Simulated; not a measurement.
# Ag6Te4Rb2, PBE: a self-consistent calculation at fixed positions

Program: an electronic-structure code (development build), plane waves with its own PAW datasets. The cell is strained, with displaced atoms. It was generated, and needn't be a real material.

## Input

Lengths are in Å, energies in eV and positions fractional. Keys for the starting density, mixing and convergence are left out.

```yaml
crystal:
  lattice:
    - [0.00448, 4.62646, 0.012494]
    - [8.779852, -2.304717, -0.003022]
    - [3.587557, -0.019342, -8.499337]
  atoms:
    - { symbol: Ag, position: [0.653009, 0.369025, 0.590503] }
    - { symbol: Ag, position: [0.357029, 0.621204, 0.459568] }
    - { symbol: Te, position: [0.47053, 0.024113, 0.737246] }
    - { symbol: Te, position: [0.400085, 0.956946, 0.238922] }
    - { symbol: Te, position: [0.183445, 0.400045, 0.311116] }
    - { symbol: Te, position: [0.807415, 0.576077, 0.712271] }
    - { symbol: Ag, position: [0.007902, 0.122474, 0.567905] }
    - { symbol: Ag, position: [0.916291, 0.8916, 0.406695] }
    - { symbol: Rb, position: [0.144876, 0.241175, 0.985105] }
    - { symbol: Rb, position: [0.935613, 0.752344, 0.035247] }
    - { symbol: Ag, position: [0.617804, 0.196354, 0.371724] }
    - { symbol: Ag, position: [0.384391, 0.790803, 0.637502] }
kpoints:
  mp_grid: { grid: [4, 3, 2], shift: [0.0, 0.0, 0.5] }
magnetization:
  spin_polarized: false
scf:
  occupations: { method: gaussian, width: 0.2625 }
  lower_state_search: "off"
hamiltonian:
  pseudopotentials: { kind: paw }
  xc: pbe
basis:
  ecutwfc: 420
```

## Result

- Free energy: -80001.0762 eV per cell, -6666.7564 eV per atom (its zero depends on the PAW datasets)
- Energy extrapolated to zero smearing: -80001.0751 eV per cell
- Valence electrons: 196
- k-points at the start of the run: 12
- Spin: not polarised

Electrons near each atom are the smooth valence density's integral over a sphere (radii in Å: Ag 1.40, Te 1.40, Rb 1.40). The spheres may overlap, only waves up to 11 Å⁻¹ are summed, and the values aren't ionic charges.

| Atom | Electrons |
|---|---|
| Ag 1 | 18.12 |
| Ag 2 | 18.05 |
| Te 3 | 14.26 |
| Te 4 | 14.23 |
| Te 5 | 14.18 |
| Te 6 | 14.19 |
| Ag 7 | 18.19 |
| Ag 8 | 18.09 |
| Rb 9 | 7.46 |
| Rb 10 | 7.46 |
| Ag 11 | 18.10 |
| Ag 12 | 18.16 |

Long-wave Fourier components of the smooth valence density, as its integral over the cell times exp(-iG·r), in electrons:

| h k l | d, Å | Re | Im |
|---|---|---|---|
| 0 0 1 | 8.501 | -81.4 | 2.97 |
| 0 1 0 | 8.092 | 16.4 | -1.69 |
| 0 1 1 | 7.492 | -9.34 | -4.26 |
| 0 1 -1 | 4.975 | 9.01 | 10.1 |
| 0 1 2 | 4.563 | -1.29 | 0.41 |
| 1 0 0 | 4.453 | -16.2 | -3.84 |
| 1 -1 0 | 4.444 | -16.0 | -1.23 |
| 0 2 1 | 4.371 | 19.5 | 4.79 |
| 0 0 2 | 4.250 | 0.47 | -5.80 |
| 1 -1 -1 | 4.132 | -10.8 | -7.20 |
| 1 0 1 | 4.120 | -1.90 | -13.4 |
| 0 2 0 | 4.046 | -1.16 | 1.35 |
| 1 0 -1 | 3.789 | 26.1 | 0.73 |
| 1 -1 1 | 3.769 | 18.3 | -18.3 |

This state isn't known to be the ground state.
